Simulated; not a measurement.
# Fe2In4F8, a composed functional: a self-consistent calculation at fixed positions

Program: an electronic-structure code (development build), plane waves with its own PAW datasets. The cell is a known structure type with other elements put in, then strained and with its atoms displaced. It was generated, and needn't be a real material.

## Input

Lengths are in Å, energies in eV and positions fractional. Keys for the starting density, mixing and convergence are left out.

```yaml
crystal:
  lattice:
    - [0.090204, 4.986496, 5.020418]
    - [4.802716, 0.072698, 5.037924]
    - [4.717966, 4.919251, 0.157449]
  atoms:
    - { symbol: Fe, position: [0.021983, 0.010361, 0.991511] }
    - { symbol: Fe, position: [0.271813, 0.229705, 0.264666] }
    - { symbol: In, position: [0.655097, 0.616923, 0.590243] }
    - { symbol: In, position: [0.143102, 0.615124, 0.639965] }
    - { symbol: In, position: [0.606917, 0.63869, 0.133487] }
    - { symbol: In, position: [0.641711, 0.084825, 0.623603] }
    - { symbol: F, position: [0.412908, 0.426028, 0.334905] }
    - { symbol: F, position: [0.44303, 0.837433, 0.873838] }
    - { symbol: F, position: [0.381073, 0.371399, 0.862539] }
    - { symbol: F, position: [0.884706, 0.371385, 0.848338] }
    - { symbol: F, position: [0.842544, 0.390435, 0.403047] }
    - { symbol: F, position: [0.908465, 0.819158, 0.859813] }
    - { symbol: F, position: [0.429738, 0.794556, 0.370456] }
    - { symbol: F, position: [0.828441, 0.880554, 0.41184] }
kpoints:
  mp_grid: { grid: [3, 3, 4], shift: [0.5, 0.0, 0.0] }
magnetization:
  spin_polarized: false
scf:
  occupations: { method: fermi_dirac, width: 0.0262 }
  lower_state_search: "off"
hamiltonian:
  pseudopotentials: { kind: paw }
  xc: { exchange: { b88: 0.54, rpbe: 0.46 }, correlation: pbe }
basis:
  ecutwfc: 420
```

## Result

- Free energy: -37889.8745 eV per cell, -2706.4196 eV per atom (its zero depends on the PAW datasets)
- Energy extrapolated to zero smearing: -37889.8444 eV per cell
- Valence electrons: 140
- k-points at the start of the run: 19
- Spin: not polarised

Electrons near each atom are the smooth valence density's integral over a sphere (radii in Å: Fe 1.40, In 1.40, F 0.96). The spheres may overlap, only waves up to 11 Å⁻¹ are summed, and the values aren't ionic charges.

| Atom | Electrons |
|---|---|
| Fe 1 | 15.01 |
| Fe 2 | 14.90 |
| In 3 | 11.55 |
| In 4 | 11.52 |
| In 5 | 11.82 |
| In 6 | 11.56 |
| F 7 | 6.73 |
| F 8 | 6.73 |
| F 9 | 6.67 |
| F 10 | 6.67 |
| F 11 | 6.73 |
| F 12 | 6.72 |
| F 13 | 6.81 |
| F 14 | 6.76 |

Long-wave Fourier components of the smooth valence density, as its integral over the cell times exp(-iG·r), in electrons:

| h k l | d, Å | Re | Im |
|---|---|---|---|
| 1 1 1 | 5.730 | -3.77 | -5.65 |
| 0 1 0 | 5.622 | -4.74 | 7.44 |
| 1 0 0 | 5.588 | -7.55 | 5.50 |
| 0 0 1 | 5.490 | -5.31 | 2.67 |
| 1 1 0 | 4.947 | -1.19 | -3.56 |
| 1 0 1 | 4.915 | 1.27 | 1.95 |
| 0 1 1 | 4.713 | 2.41 | -0.56 |
| 2 1 1 | 3.537 | 25.7 | 4.69 |
| 1 2 1 | 3.475 | 28.4 | -12.9 |
| 0 1 -1 | 3.438 | 23.7 | -3.18 |
| 1 1 2 | 3.402 | 23.9 | -6.51 |
| 1 -1 0 | 3.401 | 26.4 | 5.46 |
| 1 0 -1 | 3.352 | 23.6 | -17.8 |
| 2 2 1 | 3.022 | 19.9 | -27.7 |

This state isn't known to be the ground state.
